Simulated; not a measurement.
# Gd3CsMn, PBE: a self-consistent calculation at fixed positions

Program: an electronic-structure code (development build), plane waves with its own PAW datasets. The cell is disordered. It was generated, and needn't be a real material.

## Input

Lengths are in Å, energies in eV and positions fractional. Keys for the starting density, mixing and convergence are left out.

```yaml
crystal:
  lattice:
    - [6.158397, 0.120268, -0.334743]
    - [-0.592234, 5.27138, -0.73649]
    - [-0.177868, 0.887017, 4.296329]
  atoms:
    - { symbol: Gd, position: [0.526721, 0.05289, 0.284628] }
    - { symbol: Gd, position: [0.614993, 0.556407, 0.652865] }
    - { symbol: Gd, position: [0.866111, 0.085736, 0.828023] }
    - { symbol: Cs, position: [0.156169, 0.601467, 0.063315] }
    - { symbol: Mn, position: [0.295446, 0.169838, 0.741239] }
kpoints:
  mp_grid: { grid: [3, 4, 4], shift: [0.0, 0.5, 0.0] }
magnetization:
  spin_polarized: false
scf:
  occupations: { method: fermi_dirac }
  lower_state_search: "off"
hamiltonian:
  pseudopotentials: { kind: paw }
  xc: pbe
basis:
  ecutwfc: 420
```

## Result

- Free energy: -37540.7722 eV per cell, -7508.1544 eV per atom (its zero depends on the PAW datasets)
- Energy extrapolated to zero smearing: -37539.6973 eV per cell
- Valence electrons: 78
- k-points at the start of the run: 24
- Spin: not polarised

Electrons near each atom are the smooth valence density's integral over a sphere (radii in Å: Gd 1.40, Cs 1.40, Mn 1.40). The spheres may overlap, only waves up to 11 Å⁻¹ are summed, and the values aren't ionic charges.

| Atom | Electrons |
|---|---|
| Gd 1 | 16.14 |
| Gd 2 | 16.03 |
| Gd 3 | 16.08 |
| Cs 4 | 6.76 |
| Mn 5 | 14.47 |

Long-wave Fourier components of the smooth valence density, as its integral over the cell times exp(-iG·r), in electrons:

| h k l | d, Å | Re | Im |
|---|---|---|---|
| 1 0 0 | 6.125 | -16.7 | 5.65 |
| 0 1 0 | 5.326 | 14.4 | -15.3 |
| 0 0 1 | 4.364 | -0.31 | 20.3 |
| 1 -1 0 | 4.184 | 5.84 | -1.08 |
| 1 1 0 | 3.872 | -4.54 | 0.64 |
| 1 0 -1 | 3.705 | 17.0 | -10.6 |
| 0 1 1 | 3.483 | 14.6 | -6.03 |
| 1 0 1 | 3.421 | 10.7 | 3.82 |
| 0 1 -1 | 3.278 | -3.30 | 2.34 |
| 1 -1 -1 | 3.195 | -5.85 | -20.6 |
| 2 0 0 | 3.062 | 0.22 | -0.80 |
| 1 1 -1 | 2.909 | -8.29 | -3.26 |
| 1 1 1 | 2.885 | 17.0 | 19.4 |
| 1 -1 1 | 2.872 | -4.96 | 35.6 |

This state isn't known to be the ground state.
